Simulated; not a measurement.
# Au, PBE: a self-consistent calculation at fixed positions

Program: an electronic-structure code (development build), plane waves with its own PAW datasets. The system is an isolated atom, molecule or cluster in a periodic box.

## Input

Lengths are in Å, energies in eV and positions fractional. Keys for the starting density, mixing and convergence are left out.

```yaml
crystal:
  lattice:
    - [6.355341, 0.0, 0.0]
    - [0.0, 9.239019, 0.0]
    - [0.0, 0.0, 8.162757]
  atoms:
    - { symbol: Au, position: [0.437661, 0.433566, 0.808822] }
kpoints:
  mp_grid: { grid: [1, 1, 1], shift: [0.0, 0.0, 0.0] }
magnetization:
  spin_polarized: false
scf:
  occupations: { method: fermi_dirac }
  lower_state_search: "off"
hamiltonian:
  pseudopotentials: { kind: paw }
  xc: pbe
basis:
  ecutwfc: 420
```

## Result

- Free energy: -13146.2952 eV per cell, -13146.2952 eV per atom (its zero depends on the PAW datasets)
- Energy extrapolated to zero smearing: -13146.2258 eV per cell
- Valence electrons: 19
- k-points at the start of the run: 1
- Spin: not polarised

Electrons near each atom are the smooth valence density's integral over a sphere (radii in Å: Au 1.40). The spheres may overlap, only waves up to 11 Å⁻¹ are summed, and the values aren't ionic charges.

| Atom | Electrons |
|---|---|
| Au 1 | 17.54 |

Long-wave Fourier components of the smooth valence density, as its integral over the cell times exp(-iG·r), in electrons:

| h k l | d, Å | Re | Im |
|---|---|---|---|
| 0 1 0 | 9.239 | -16.4 | -7.28 |
| 0 0 1 | 8.163 | 6.38 | 16.5 |
| 1 0 0 | 6.355 | -15.6 | -6.44 |
| 0 1 1 | 6.117 | 0.80 | -16.7 |
| 0 1 -1 | 6.117 | -11.9 | 11.8 |
| 1 1 0 | 5.236 | 11.0 | 11.6 |
| 1 -1 0 | 5.236 | 16.0 | -0.41 |
| 1 0 1 | 5.015 | 0.35 | -15.8 |
| 1 0 -1 | 5.015 | -10.9 | 11.4 |
| 0 2 0 | 4.620 | 10.3 | 11.4 |
| 1 1 1 | 4.407 | -6.38 | 13.6 |
| 1 1 -1 | 4.407 | 13.9 | -5.73 |
| 1 -1 1 | 4.407 | 5.78 | 13.8 |
| 1 -1 -1 | 4.407 | 5.06 | -14.1 |

This state isn't known to be the ground state.
